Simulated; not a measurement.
# NaTlRb2F6, HSE06: a self-consistent calculation at fixed positions

Program: an electronic-structure code (development build), plane waves with its own PAW datasets. The cell is a known structure type with other elements put in, then strained and with its atoms displaced. It was generated, and needn't be a real material.

## Input

Lengths are in Å, energies in eV and positions fractional. Keys for the starting density, mixing and convergence are left out.

```yaml
crystal:
  lattice:
    - [-0.023873, 4.425973, 4.558424]
    - [4.489275, -0.006705, 4.541255]
    - [4.494395, 4.413924, -0.011825]
  atoms:
    - { symbol: Na, position: [0.488006, 0.468088, 0.503935] }
    - { symbol: Tl, position: [0.017141, 0.919203, 0.016717] }
    - { symbol: Rb, position: [0.341631, 0.238784, 0.196709] }
    - { symbol: Rb, position: [0.788182, 0.718628, 0.72745] }
    - { symbol: F, position: [0.775952, 0.193486, 0.222129] }
    - { symbol: F, position: [0.242859, 0.798435, 0.237316] }
    - { symbol: F, position: [0.24489, 0.745628, 0.780065] }
    - { symbol: F, position: [0.727738, 0.240775, 0.795087] }
    - { symbol: F, position: [0.200874, 0.225781, 0.779147] }
    - { symbol: F, position: [0.71534, 0.830435, 0.209435] }
kpoints:
  mp_grid: { grid: [2, 2, 2], shift: [0, 0, 0] }
magnetization:
  spin_polarized: false
scf:
  occupations: { method: fermi_dirac }
hamiltonian:
  pseudopotentials: { kind: paw }
  xc: hse06
basis:
  ecutwfc: 420
```

## Result

The hybrid ran on the mesh above. Its free energy and density were then corrected to a 4×4×4 mesh, by adding the change that a PBE run showed between the two meshes.

- Free energy: -24328.2138 eV per cell, -2432.8214 eV per atom (its zero depends on the PAW datasets)
- Valence electrons: 82
- k-points at the start of the run: 8
- Spin: not polarised

Electrons near each atom are the smooth valence density's integral over a sphere (radii in Å: Na 1.40, Tl 1.40, Rb 1.40, F 0.96). The spheres may overlap, only waves up to 11 Å⁻¹ are summed, and the values aren't ionic charges.

| Atom | Electrons |
|---|---|
| Na 1 | 8.24 |
| Tl 2 | 11.82 |
| Rb 3 | 7.51 |
| Rb 4 | 7.44 |
| F 5 | 6.74 |
| F 6 | 6.75 |
| F 7 | 6.82 |
| F 8 | 6.73 |
| F 9 | 6.72 |
| F 10 | 6.82 |

Long-wave Fourier components of the smooth valence density, as the integral over the cell of the density times exp(-iG·r), in electrons:

| h k l | d, Å | Re | Im |
|---|---|---|---|
| 1 0 0 | 5.209 | 1.31 | -0.74 |
| 0 0 1 | 5.190 | 11.0 | -0.68 |
| 0 1 0 | 5.183 | 8.96 | 2.23 |
| 1 1 1 | 5.172 | 8.36 | 1.50 |
| 1 1 0 | 4.556 | 17.8 | 9.10 |
| 0 1 1 | 4.504 | 18.1 | -6.43 |
| 1 0 1 | 4.423 | 16.7 | 3.39 |
| 1 0 -1 | 3.213 | 10.3 | -4.31 |
| 1 2 1 | 3.193 | 10.7 | 3.56 |
| 2 1 1 | 3.175 | 10.8 | -3.31 |
| 0 1 -1 | 3.172 | 12.2 | 9.33 |
| 1 -1 0 | 3.162 | 8.45 | -4.53 |
| 1 1 2 | 3.149 | 12.3 | 7.94 |
| 2 1 0 | 2.744 | -4.37 | -3.76 |

This state isn't known to be the ground state.
